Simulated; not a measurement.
# La2O2I2, r2SCAN: a self-consistent calculation at fixed positions

Program: an electronic-structure code (development build), plane waves with its own PAW datasets. The cell is a known structure type with other elements put in, at an estimated volume, with no exact symmetry. It was generated, and needn't be a real material.

## Input

Lengths are in Å, energies in eV and positions fractional. Keys for the starting density, mixing and convergence are left out.

```yaml
crystal:
  lattice:
    - [3.92854324, 0.00439323, 0.00158033]
    - [0.00439323, 3.94064294, 0.01179651]
    - [0.00363625, 0.02713812, 9.1143416]
  atoms:
    - { symbol: La, position: [0.993235, 0.468078, 0.094287] }
    - { symbol: La, position: [0.484749, 0.014502, 0.87535] }
    - { symbol: O, position: [0.018616, 0.991743, 0.001059] }
    - { symbol: O, position: [0.480923, 0.485551, 0.007007] }
    - { symbol: I, position: [0.950287, 0.499247, 0.672997] }
    - { symbol: I, position: [0.52325, 0.996794, 0.304603] }
kpoints:
  mp_grid: { grid: [5, 5, 2], shift: [0.5, 0.5, 0.5] }
magnetization:
  spin_polarized: false
scf:
  occupations: { method: fermi_dirac }
  lower_state_search: "off"
hamiltonian:
  pseudopotentials: { kind: paw }
  xc: r2scan
basis:
  ecutwfc: 500
```

## Result

- Free energy: -28732.7445 eV per cell, -4788.7907 eV per atom (its zero depends on the PAW datasets)
- Energy extrapolated to zero smearing: -28732.7445 eV per cell
- Valence electrons: 68
- k-points at the start of the run: 25
- Spin: not polarised

Electrons near each atom are the smooth valence density's integral over a sphere (radii in Å: La 1.40, O 0.95, I 1.40). The spheres may overlap, only waves up to 11 Å⁻¹ are summed, and the values aren't ionic charges.

| Atom | Electrons |
|---|---|
| La 1 | 8.81 |
| La 2 | 8.48 |
| O 3 | 5.94 |
| O 4 | 5.94 |
| I 5 | 15.19 |
| I 6 | 15.21 |

Long-wave Fourier components of the smooth valence density, as the integral over the cell of the density times exp(-iG·r), in electrons:

| h k l | d, Å | Re | Im |
|---|---|---|---|
| 0 0 1 | 9.114 | 13.7 | 0.09 |
| 0 0 2 | 4.557 | -4.48 | -2.56 |
| 0 1 0 | 3.941 | 0.07 | -1.74 |
| 1 0 0 | 3.929 | -0.41 | 4.07 |
| 0 1 1 | 3.625 | 0.87 | -16.1 |
| 0 1 -1 | 3.609 | 0.88 | 13.1 |
| 1 0 1 | 3.609 | -1.68 | 10.7 |
| 1 0 -1 | 3.607 | 0.58 | -17.9 |
| 0 0 3 | 3.038 | 24.2 | 2.16 |
| 0 1 2 | 2.990 | -4.11 | 22.1 |
| 1 0 2 | 2.977 | 5.89 | -25.6 |
| 1 0 -2 | 2.974 | 1.67 | 17.6 |
| 0 1 -2 | 2.972 | -2.92 | -23.2 |
| 1 1 0 | 2.785 | -16.7 | -2.01 |

This state isn't known to be the ground state.
